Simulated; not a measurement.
# BaAg2Se4, r2SCAN: a self-consistent calculation at fixed positions

Program: an electronic-structure code (development build), plane waves with its own PAW datasets. The cell is a crystal's, with a point defect. It was generated, and needn't be a real material.

## Input

Lengths are in Å, energies in eV and positions fractional. Keys for the starting density, mixing and convergence are left out.

```yaml
crystal:
  lattice:
    - [-3.377667, 3.664621, 4.013402]
    - [3.459618, -3.728769, 4.139939]
    - [3.418192, 3.76815, -4.069854]
  atoms:
    - { symbol: Ba, position: [0.011941, 0.082896, 0.020999] }
    - { symbol: Ag, position: [0.79054, 0.200527, 0.547893] }
    - { symbol: Ag, position: [0.269221, 0.812565, 0.5436] }
    - { symbol: Se, position: [0.878234, 0.876064, 0.398327] }
    - { symbol: Se, position: [0.452834, 0.479003, 0.686146] }
    - { symbol: Se, position: [0.13338, 0.499631, 0.991601] }
    - { symbol: Se, position: [0.550145, 0.147513, 0.00409] }
kpoints:
  mp_grid: { grid: [4, 4, 4], shift: [0.5, 0.0, 0.5] }
magnetization:
  spin_polarized: false
scf:
  occupations: { method: fermi_dirac }
  lower_state_search: "off"
hamiltonian:
  pseudopotentials: { kind: paw }
  xc: r2scan
total_charge: 1
basis:
  ecutwfc: 500
```

## Result

- Free energy: -43092.4957 eV per cell, -6156.0708 eV per atom (its zero depends on the PAW datasets)
- Energy extrapolated to zero smearing: -43092.3850 eV per cell
- Valence electrons: 111
- k-points at the start of the run: 32
- Spin: not polarised

Electrons near each atom are the smooth valence density's integral over a sphere (radii in Å: Ba 1.40, Ag 1.40, Se 1.40). The spheres may overlap, only waves up to 11 Å⁻¹ are summed, and the values aren't ionic charges.

| Atom | Electrons |
|---|---|
| Ba 1 | 7.37 |
| Ag 2 | 18.16 |
| Ag 3 | 17.93 |
| Se 4 | 15.07 |
| Se 5 | 14.57 |
| Se 6 | 14.88 |
| Se 7 | 14.83 |

Long-wave Fourier components of the smooth valence density, as its integral over the cell times exp(-iG·r), in electrons:

| h k l | d, Å | Re | Im |
|---|---|---|---|
| 0 1 -1 | 5.535 | -20.6 | -4.28 |
| 1 0 0 | 5.450 | 1.72 | -1.40 |
| 0 1 0 | 5.310 | 7.65 | -7.01 |
| 1 0 -1 | 5.204 | -12.0 | 5.42 |
| 0 0 1 | 5.076 | -13.4 | 13.2 |
| 1 -1 0 | 5.019 | -16.4 | 11.5 |
| 1 1 -1 | 4.076 | -43.8 | -4.91 |
| 1 -1 1 | 3.716 | -7.29 | -4.53 |
| 1 -1 -1 | 3.438 | -0.47 | 3.89 |
| 0 2 -1 | 3.204 | 21.6 | -30.6 |
| 1 1 0 | 3.185 | 26.9 | 27.0 |
| 1 1 -2 | 3.171 | 16.4 | 33.7 |
| 2 0 -1 | 3.125 | 31.7 | -39.2 |
| 0 1 -2 | 3.051 | 25.8 | -15.3 |

This state isn't known to be the ground state.
